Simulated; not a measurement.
# La, a composed functional: a self-consistent calculation at fixed positions

Program: an electronic-structure code (development build), plane waves with its own PAW datasets. The cell matches entry 1523533 of the Crystallography Open Database, at 1.032 times its volume per atom.

## Input

Lengths are in Å, energies in eV and positions fractional. Keys for the starting density, mixing and convergence are left out.

```yaml
crystal:
  lattice:
    - [0.0, 2.67325702, 2.67325702]
    - [2.67325702, 0.0, 2.67325702]
    - [2.67325702, 2.67325702, 0.0]
  atoms:
    - { symbol: La, position: [0.0, 0.0, 0.0] }
kpoints:
  mp_grid: { grid: [6, 6, 6], shift: [0.0, 0.0, 0.0] }
magnetization:
  spin_polarized: false
scf:
  occupations: { method: fermi_dirac }
  lower_state_search: "off"
hamiltonian:
  pseudopotentials: { kind: paw }
  xc: { exchange: { slater: 0.73, rpbe: 0.27 }, correlation: lda }
basis:
  ecutwfc: 420
```

## Result

- Free energy: -6143.1910 eV per cell, -6143.1910 eV per atom (its zero depends on the PAW datasets)
- Energy extrapolated to zero smearing: -6143.1617 eV per cell
- Valence electrons: 11
- k-points at the start of the run: 16
- Spin: not polarised

Electrons near each atom are the smooth valence density's integral over a sphere (radii in Å: La 1.40). The spheres may overlap, only waves up to 11 Å⁻¹ are summed, and the values aren't ionic charges.

| Atom | Electrons |
|---|---|
| La 1 | 8.26 |

Long-wave Fourier components of the smooth valence density, as its integral over the cell times exp(-iG·r), in electrons:

| h k l | d, Å | Re | Im |
|---|---|---|---|
| 0 1 0 | 3.087 | 4.15 | 0.00 |
| 1 0 0 | 3.087 | 4.15 | 0.00 |
| 0 0 1 | 3.087 | 4.15 | 0.00 |
| 1 1 1 | 3.087 | 4.15 | 0.00 |
| 0 1 1 | 2.673 | 3.20 | 0.00 |
| 1 0 1 | 2.673 | 3.20 | 0.00 |
| 1 1 0 | 2.673 | 3.20 | 0.00 |
| 1 2 1 | 1.890 | 1.15 | 0.00 |
| 1 -1 0 | 1.890 | 1.15 | 0.00 |
| 2 1 1 | 1.890 | 1.15 | 0.00 |
| 1 1 2 | 1.890 | 1.15 | 0.00 |
| 0 1 -1 | 1.890 | 1.15 | 0.00 |
| 1 0 -1 | 1.890 | 1.15 | 0.00 |
| 0 2 1 | 1.612 | 0.35 | 0.00 |

This state isn't known to be the ground state.
